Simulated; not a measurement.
# H4K2N2Ru, PBE: a self-consistent calculation at fixed positions

Program: an electronic-structure code (development build), plane waves with its own PAW datasets. The cell is a crystal's, with a point defect. It was generated, and needn't be a real material.

## Input

Lengths are in Å, energies in eV and positions fractional. Keys for the starting density, mixing and convergence are left out.

```yaml
crystal:
  lattice:
    - [4.837664, -0.003948, -0.009266]
    - [-0.003361, 4.104382, -0.015692]
    - [-0.675889, -0.024344, 6.594229]
  atoms:
    - { symbol: H, position: [0.294931, 0.038203, 0.90014] }
    - { symbol: H, position: [0.709165, 0.564394, 0.101185] }
    - { symbol: H, position: [0.740033, 0.973109, 0.124443] }
    - { symbol: H, position: [0.305804, 0.432849, 0.887148] }
    - { symbol: K, position: [0.217719, 0.242966, 0.31463] }
    - { symbol: K, position: [0.762905, 0.737021, 0.699529] }
    - { symbol: "N", position: [0.275449, 0.24305, 0.786563] }
    - { symbol: "N", position: [0.706476, 0.760151, 0.239811] }
    - { symbol: Ru, position: [0.63584, 0.182151, 0.013106] }
kpoints:
  mp_grid: { grid: [4, 5, 3], shift: [0.0, 0.0, 0.0] }
magnetization:
  spin_polarized: false
scf:
  occupations: { method: gaussian, width: 0.0703 }
  lower_state_search: "off"
hamiltonian:
  pseudopotentials: { kind: paw }
  xc: pbe
basis:
  ecutwfc: 420
```

## Result

- Free energy: -9778.3181 eV per cell, -1086.4798 eV per atom (its zero depends on the PAW datasets)
- Energy extrapolated to zero smearing: -9778.3038 eV per cell
- Valence electrons: 48
- k-points at the start of the run: 31
- Spin: not polarised

Electrons near each atom are the smooth valence density's integral over a sphere (radii in Å: H 0.66, K 1.40, N 1.02, Ru 1.40). The spheres may overlap, only waves up to 11 Å⁻¹ are summed, and the values aren't ionic charges.

| Atom | Electrons |
|---|---|
| H 1 | 0.84 |
| H 2 | 0.81 |
| H 3 | 1.38 |
| H 4 | 0.98 |
| K 5 | 7.86 |
| K 6 | 7.88 |
| N 7 | 5.08 |
| N 8 | 4.78 |
| Ru 9 | 15.78 |

Long-wave Fourier components of the smooth valence density, as its integral over the cell times exp(-iG·r), in electrons:

| h k l | d, Å | Re | Im |
|---|---|---|---|
| 0 0 1 | 6.593 | 13.0 | -1.16 |
| 1 0 0 | 4.811 | -9.27 | 10.0 |
| 0 1 0 | 4.104 | 5.40 | -11.3 |
| 1 0 -1 | 4.094 | -8.20 | 8.59 |
| 1 0 1 | 3.708 | -9.76 | 8.88 |
| 0 1 -1 | 3.496 | 8.01 | -9.00 |
| 0 1 1 | 3.472 | 1.43 | -11.4 |
| 0 0 2 | 3.296 | -4.32 | 0.07 |
| 1 -1 0 | 3.126 | 8.45 | -2.45 |
| 1 1 0 | 3.119 | -13.8 | 7.67 |
| 1 1 -1 | 2.902 | 7.45 | 9.85 |
| 1 -1 -1 | 2.895 | -14.1 | -3.88 |
| 1 0 -2 | 2.861 | -17.1 | 4.83 |
| 1 -1 1 | 2.760 | -7.53 | -1.79 |

This state isn't known to be the ground state.
